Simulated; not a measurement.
# Zr2Ba2C2O6, a composed functional: a self-consistent calculation at fixed positions

Program: an electronic-structure code (development build), plane waves with its own PAW datasets. The cell is a known structure type with other elements put in, then strained and with its atoms displaced. It was generated, and needn't be a real material.

## Input

Lengths are in Å, energies in eV and positions fractional. Keys for the starting density, mixing and convergence are left out.

```yaml
crystal:
  lattice:
    - [5.083596, 0.009053, -0.053807]
    - [-2.533958, 4.347683, 0.116318]
    - [-0.130138, 0.249715, 11.684897]
  atoms:
    - { symbol: Zr, position: [0.334272, 0.672628, 0.305386] }
    - { symbol: Zr, position: [0.667342, 0.33114, 0.804479] }
    - { symbol: Ba, position: [0.326984, 0.661008, 0.998294] }
    - { symbol: Ba, position: [0.663013, 0.33055, 0.498406] }
    - { symbol: C, position: [0.992273, 0.995853, 0.423801] }
    - { symbol: C, position: [0.002933, 0.999489, 0.921649] }
    - { symbol: O, position: [0.13558, 0.856511, 0.425444] }
    - { symbol: O, position: [0.277035, 0.13773, 0.925622] }
    - { symbol: O, position: [0.141826, 0.275409, 0.426346] }
    - { symbol: O, position: [0.867822, 0.144049, 0.924727] }
    - { symbol: O, position: [0.727552, 0.860911, 0.425059] }
    - { symbol: O, position: [0.865887, 0.727128, 0.925934] }
kpoints:
  mp_grid: { grid: [4, 4, 2], shift: [0.5, 0.0, 0.0] }
magnetization:
  spin_polarized: false
scf:
  occupations: { method: gaussian, width: 0.0125 }
  lower_state_search: "off"
hamiltonian:
  pseudopotentials: { kind: paw }
  xc: { exchange: { b88: 0.6, slater: 0.4 }, correlation: vwn5 }
basis:
  ecutwfc: 420
```

## Result

- Free energy: -24131.9631 eV per cell, -2010.9969 eV per atom (its zero depends on the PAW datasets)
- Energy extrapolated to zero smearing: -24131.9631 eV per cell
- Valence electrons: 88
- k-points at the start of the run: 16
- Spin: not polarised

Electrons near each atom are the smooth valence density's integral over a sphere (radii in Å: Zr 1.40, Ba 1.40, C 1.06, O 0.95). The spheres may overlap, only waves up to 11 Å⁻¹ are summed, and the values aren't ionic charges.

| Atom | Electrons |
|---|---|
| Zr 1 | 9.95 |
| Zr 2 | 9.95 |
| Ba 3 | 7.46 |
| Ba 4 | 7.46 |
| C 5 | 7.05 |
| C 6 | 7.05 |
| O 7 | 6.11 |
| O 8 | 6.16 |
| O 9 | 6.14 |
| O 10 | 6.13 |
| O 11 | 6.23 |
| O 12 | 6.19 |

Long-wave Fourier components of the smooth valence density, as its integral over the cell times exp(-iG·r), in electrons:

| h k l | d, Å | Re | Im |
|---|---|---|---|
| 0 0 1 | 11.675 | -0.09 | 0.09 |
| 0 0 2 | 5.838 | 22.6 | 44.5 |
| 1 0 0 | 4.397 | 3.81 | -0.29 |
| 1 -1 0 | 4.380 | 3.14 | -0.34 |
| 0 1 0 | 4.349 | 3.57 | 0.06 |
| 1 -1 -1 | 4.156 | -15.1 | 0.02 |
| 0 1 1 | 4.133 | 15.3 | -0.49 |
| 1 0 1 | 4.118 | -14.5 | -0.07 |
| 1 0 -1 | 4.111 | 15.3 | -0.37 |
| 1 -1 1 | 4.048 | 14.5 | -0.14 |
| 0 1 -1 | 4.021 | -15.4 | -0.54 |
| 0 0 3 | 3.892 | -0.09 | -0.08 |
| 1 -1 -2 | 3.573 | 10.2 | -8.17 |
| 0 1 2 | 3.560 | 9.37 | 8.20 |

This state isn't known to be the ground state.
